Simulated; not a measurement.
# NaO2Rh, a composed functional: a self-consistent calculation at fixed positions

Program: an electronic-structure code (development build), plane waves with its own PAW datasets. The cell is strained, with displaced atoms. It was generated, and needn't be a real material.

## Input

Lengths are in Å, energies in eV and positions fractional. Keys for the starting density, mixing and convergence are left out.

```yaml
crystal:
  lattice:
    - [3.019793, 0.049805, -0.043552]
    - [-1.466764, 2.785001, -0.047528]
    - [-0.101538, -2.007003, 5.504995]
  atoms:
    - { symbol: Na, position: [0.001341, 0.00383, 0.000269] }
    - { symbol: O, position: [0.241654, 0.465609, 0.700774] }
    - { symbol: O, position: [0.779359, 0.540578, 0.305954] }
    - { symbol: Rh, position: [0.493252, 0.995445, 0.500721] }
kpoints:
  mp_grid: { grid: [5, 5, 2], shift: [0, 0, 0] }
magnetization:
  spin_polarized: false
scf:
  occupations: { method: fermi_dirac, width: 0.0195 }
hamiltonian:
  pseudopotentials: { kind: paw }
  xc:
    exchange: pbe
    correlation: pbe
    exx: { coeff: 0.223, omega: 0.231 }
basis:
  ecutwfc: 420
```

## Result

The hybrid ran on the mesh above. Its free energy and density were then corrected to a 7×7×4 mesh, by adding the change that a PBE run showed between the two meshes.

- Free energy: -9025.2014 eV per cell, -2256.3003 eV per atom (its zero depends on the PAW datasets)
- Valence electrons: 38
- k-points at the start of the run: 26
- Spin: not polarised

Electrons near each atom are the smooth valence density's integral over a sphere (radii in Å: Na 1.40, O 0.95, Rh 1.40). The spheres may overlap, only waves up to 11 Å⁻¹ are summed, and the values aren't ionic charges.

| Atom | Electrons |
|---|---|
| Na 1 | 8.38 |
| O 2 | 5.67 |
| O 3 | 5.68 |
| Rh 4 | 16.44 |

Long-wave Fourier components of the smooth valence density, as the integral over the cell of the density times exp(-iG·r), in electrons:

| h k l | d, Å | Re | Im |
|---|---|---|---|
| 0 0 1 | 5.452 | -10.1 | 0.13 |
| 0 1 -1 | 2.788 | -2.69 | -0.47 |
| 0 0 2 | 2.726 | 9.41 | 0.17 |
| 1 0 0 | 2.637 | -2.21 | -0.50 |
| 0 1 0 | 2.616 | 7.76 | 0.27 |
| 1 0 -1 | 2.594 | 7.68 | 0.75 |
| 1 -1 0 | 2.591 | -2.10 | -0.06 |
| 1 -1 1 | 2.499 | 7.49 | 0.69 |
| 0 1 -2 | 2.368 | 21.1 | 0.34 |
| 1 -1 -1 | 2.209 | 19.6 | 0.08 |
| 1 0 1 | 2.202 | 19.5 | -0.30 |
| 1 0 -2 | 2.129 | 1.53 | -0.49 |
| 0 1 1 | 2.081 | 1.68 | -0.45 |
| 1 -1 2 | 2.047 | 1.62 | -0.25 |

This state isn't known to be the ground state.
